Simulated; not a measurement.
# Re2Li4O6, PBE: a self-consistent calculation at fixed positions

Program: an electronic-structure code (development build), plane waves with its own PAW datasets. The cell is strained, with displaced atoms. It was generated, and needn't be a real material.

## Input

Lengths are in Å, energies in eV and positions fractional. Keys for the starting density, mixing and convergence are left out.

```yaml
crystal:
  lattice:
    - [4.918564, -0.000875, -9.3e-05]
    - [-2.46004, 4.259495, -0.000199]
    - [-2.459627, 1.419839, 4.87663]
  atoms:
    - { symbol: Re, position: [0.992009, 0.990383, 0.990185] }
    - { symbol: Re, position: [0.49646, 0.491106, 0.475889] }
    - { symbol: Li, position: [0.301394, 0.686012, 0.929544] }
    - { symbol: Li, position: [0.817513, 0.180629, 0.459148] }
    - { symbol: Li, position: [0.181879, 0.828499, 0.509299] }
    - { symbol: Li, position: [0.682582, 0.343443, 0.984192] }
    - { symbol: O, position: [0.894018, 0.752617, 0.757034] }
    - { symbol: O, position: [0.266399, 0.388761, 0.761031] }
    - { symbol: O, position: [0.595616, 0.100205, 0.77891] }
    - { symbol: O, position: [0.768189, 0.596582, 0.277355] }
    - { symbol: O, position: [0.116499, 0.250374, 0.267823] }
    - { symbol: O, position: [0.378966, 0.924439, 0.243412] }
kpoints:
  mp_grid: { grid: [5, 5, 4], shift: [0.0, 0.0, 0.5] }
magnetization:
  spin_polarized: false
scf:
  occupations: { method: fermi_dirac }
  lower_state_search: "off"
hamiltonian:
  pseudopotentials: { kind: paw }
  xc: pbe
basis:
  ecutwfc: 420
```

## Result

- Free energy: -25962.3460 eV per cell, -2163.5288 eV per atom (its zero depends on the PAW datasets)
- Energy extrapolated to zero smearing: -25962.2484 eV per cell
- Valence electrons: 78
- k-points at the start of the run: 50
- Spin: not polarised

Electrons near each atom are the smooth valence density's integral over a sphere (radii in Å: Re 1.40, Li 1.40, O 0.95). The spheres may overlap, only waves up to 11 Å⁻¹ are summed, and the values aren't ionic charges.

| Atom | Electrons |
|---|---|
| Re 1 | 14.47 |
| Re 2 | 14.47 |
| Li 3 | 3.91 |
| Li 4 | 3.82 |
| Li 5 | 4.05 |
| Li 6 | 4.41 |
| O 7 | 5.83 |
| O 8 | 5.78 |
| O 9 | 5.81 |
| O 10 | 5.85 |
| O 11 | 5.84 |
| O 12 | 5.79 |

Long-wave Fourier components of the smooth valence density, as the integral over the cell of the density times exp(-iG·r), in electrons:

| h k l | d, Å | Re | Im |
|---|---|---|---|
| 0 0 1 | 4.877 | 0.24 | -0.18 |
| 1 -1 -1 | 4.090 | 0.17 | 0.59 |
| 0 1 0 | 4.089 | 0.54 | -0.90 |
| 1 0 0 | 4.089 | 0.10 | -0.72 |
| 1 -1 0 | 3.681 | 16.7 | -3.53 |
| 1 0 -1 | 3.681 | 16.4 | 0.34 |
| 0 1 1 | 3.680 | 16.8 | 1.99 |
| 1 -1 -2 | 2.775 | 9.31 | -1.47 |
| 0 1 -1 | 2.775 | 12.8 | -0.33 |
| 1 0 1 | 2.775 | 9.73 | 0.46 |
| 1 -2 -1 | 2.459 | 9.08 | -4.00 |
| 2 -1 -1 | 2.459 | 8.39 | -2.55 |
| 1 1 0 | 2.459 | 7.38 | 1.50 |
| 0 0 2 | 2.438 | -4.00 | 9.18 |

This state isn't known to be the ground state.
